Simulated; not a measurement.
# Br8Sc2Cu4Ga2, PBE: a self-consistent calculation at fixed positions

Program: an electronic-structure code (development build), plane waves with its own PAW datasets. The cell is a stack of two films. It was generated, and needn't be a real material.

## Input

Lengths are in Å, energies in eV and positions fractional. Keys for the starting density, mixing and convergence are left out.

```yaml
crystal:
  lattice:
    - [4.167935, 0.067223, 0.041587]
    - [1.868474, 3.833467, 0.041084]
    - [0.246277, 0.151994, 25.184573]
  atoms:
    - { symbol: Br, position: [0.891412, 0.223171, 0.045181] }
    - { symbol: Br, position: [0.902803, 0.241963, 0.384725] }
    - { symbol: Br, position: [0.100639, 0.016812, 0.216702] }
    - { symbol: Br, position: [0.114877, 0.994681, 0.550337] }
    - { symbol: Br, position: [0.634241, 0.511645, 0.123072] }
    - { symbol: Br, position: [0.62436, 0.511289, 0.45694] }
    - { symbol: Br, position: [0.384465, 0.726123, 0.288036] }
    - { symbol: Br, position: [0.395586, 0.727334, 0.625687] }
    - { symbol: Sc, position: [0.303989, 0.526298, 0.739444] }
    - { symbol: Sc, position: [0.645658, 0.872471, 0.889091] }
    - { symbol: Cu, position: [0.94818, 0.197986, 0.70233] }
    - { symbol: Cu, position: [0.298437, 0.522434, 0.850183] }
    - { symbol: Cu, position: [0.622671, 0.867027, 0.774422] }
    - { symbol: Cu, position: [0.972324, 0.187593, 0.923551] }
    - { symbol: Ga, position: [0.984249, 0.194729, 0.814117] }
    - { symbol: Ga, position: [0.297187, 0.524956, 0.961948] }
kpoints:
  mp_grid: { grid: [5, 5, 1], shift: [0.5, 0.5, 0.5] }
magnetization:
  spin_polarized: false
scf:
  occupations: { method: fermi_dirac }
  lower_state_search: "off"
hamiltonian:
  pseudopotentials: { kind: paw }
  xc: pbe
basis:
  ecutwfc: 420
```

## Result

- Free energy: -60603.1240 eV per cell, -3787.6952 eV per atom (its zero depends on the PAW datasets)
- Energy extrapolated to zero smearing: -60603.0129 eV per cell
- Valence electrons: 180
- k-points at the start of the run: 13
- Spin: not polarised

Electrons near each atom are the smooth valence density's integral over a sphere (radii in Å: Br 1.40, Sc 1.40, Cu 1.40, Ga 1.40). The spheres may overlap, only waves up to 11 Å⁻¹ are summed, and the values aren't ionic charges.

| Atom | Electrons |
|---|---|
| Br 1 | 6.03 |
| Br 2 | 6.14 |
| Br 3 | 6.11 |
| Br 4 | 6.11 |
| Br 5 | 6.04 |
| Br 6 | 6.13 |
| Br 7 | 6.12 |
| Br 8 | 6.13 |
| Sc 9 | 9.69 |
| Sc 10 | 9.73 |
| Cu 11 | 18.37 |
| Cu 12 | 18.68 |
| Cu 13 | 18.64 |
| Cu 14 | 18.65 |
| Ga 15 | 12.14 |
| Ga 16 | 11.82 |

Long-wave Fourier components of the smooth valence density, as its integral over the cell times exp(-iG·r), in electrons:

| h k l | d, Å | Re | Im |
|---|---|---|---|
| 0 0 1 | 25.180 | 38.5 | 74.0 |
| 0 0 2 | 12.590 | -28.8 | 41.7 |
| 0 0 3 | 8.393 | -13.8 | -1.10 |
| 0 0 4 | 6.295 | 3.98 | 11.3 |
| 0 0 5 | 5.036 | -11.2 | 11.7 |
| 0 0 6 | 4.197 | -17.1 | -0.28 |
| 0 1 0 | 3.803 | -2.82 | -16.8 |
| 0 1 1 | 3.767 | 0.09 | -4.94 |
| 0 1 -1 | 3.754 | -17.2 | -11.6 |
| 1 0 0 | 3.717 | 15.5 | -5.38 |
| 1 0 1 | 3.684 | 6.91 | 1.77 |
| 1 0 -1 | 3.671 | 2.40 | -13.7 |
| 0 1 2 | 3.652 | -8.81 | -13.8 |
| 0 1 -2 | 3.629 | -14.3 | 1.08 |

This state isn't known to be the ground state.
